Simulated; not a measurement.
# Ru2Ce4, PBE: a self-consistent calculation at fixed positions

Program: an electronic-structure code (development build), plane waves with its own PAW datasets. The cell is a known structure type with other elements put in, at an estimated volume. It was generated, and needn't be a real material.

## Input

Lengths are in Å, energies in eV and positions fractional. Keys for the starting density, mixing and convergence are left out.

```yaml
crystal:
  lattice:
    - [6.15162477, 0.0, 0.0]
    - [0.0, 6.15162477, 0.0]
    - [0.0, 0.0, 4.2530712]
  atoms:
    - { symbol: Ru, position: [0.0, 0.0, 0.0] }
    - { symbol: Ru, position: [0.5, 0.5, 0.5] }
    - { symbol: Ce, position: [0.3056, 0.3056, 0.0] }
    - { symbol: Ce, position: [0.1944, 0.8056, 0.5] }
    - { symbol: Ce, position: [0.6944, 0.6944, 0.0] }
    - { symbol: Ce, position: [0.8056, 0.1944, 0.5] }
kpoints:
  mp_grid: { grid: [3, 3, 4], shift: [0.0, 0.0, 0.0] }
magnetization:
  spin_polarized: true
scf:
  occupations: { method: fermi_dirac, width: 0.1088 }
hamiltonian:
  pseudopotentials: { kind: paw }
  xc: pbe
basis:
  ecutwfc: 420
```

## Result

- Free energy: -38060.6633 eV per cell, -6343.4439 eV per atom (its zero depends on the PAW datasets)
- Energy extrapolated to zero smearing: -38060.2822 eV per cell
- Valence electrons: 80
- k-points at the start of the run: 9
- Spin: collinear
- Total spin moment of the cell: about 1.5 μB

Electrons near each atom are the smooth valence density's integral over a sphere (radii in Å: Ru 1.40, Ce 1.40). The spheres may overlap, only waves up to 11 Å⁻¹ are summed, and the values aren't ionic charges. The spin moments are the program's own, from other spheres that don't overlap.

| Atom | Electrons | Spin moment, μB |
|---|---|---|
| Ru 1 | 15.58 | -0.05 |
| Ru 2 | 15.58 | -0.05 |
| Ce 3 | 9.56 | 0.33 |
| Ce 4 | 9.56 | 0.33 |
| Ce 5 | 9.56 | 0.33 |
| Ce 6 | 9.56 | 0.33 |

Long-wave Fourier components of the smooth valence density, as its integral over the cell times exp(-iG·r), in electrons:

| h k l | d, Å | Re | Im |
|---|---|---|---|
| 1 1 0 | 4.350 | 28.6 | 0.00 |
| 1 -1 0 | 4.350 | 28.6 | 0.00 |
| 0 1 1 | 3.498 | 14.2 | 0.00 |
| 0 1 -1 | 3.498 | 14.2 | 0.00 |
| 1 0 1 | 3.498 | 14.2 | 0.00 |
| 1 0 -1 | 3.498 | 14.2 | 0.00 |
| 0 2 0 | 3.076 | 5.30 | 0.00 |
| 2 0 0 | 3.076 | 5.30 | 0.00 |
| 1 1 1 | 3.041 | -16.5 | 0.00 |
| 1 1 -1 | 3.041 | -16.5 | 0.00 |
| 1 -1 1 | 3.041 | 16.5 | 0.00 |
| 1 -1 -1 | 3.041 | 16.5 | 0.00 |
| 1 2 0 | 2.751 | 9.42 | 0.00 |
| 1 -2 0 | 2.751 | -9.42 | 0.00 |

This state isn't known to be the ground state. An open f shell has many self-consistent states, and a run often ends in a higher one.
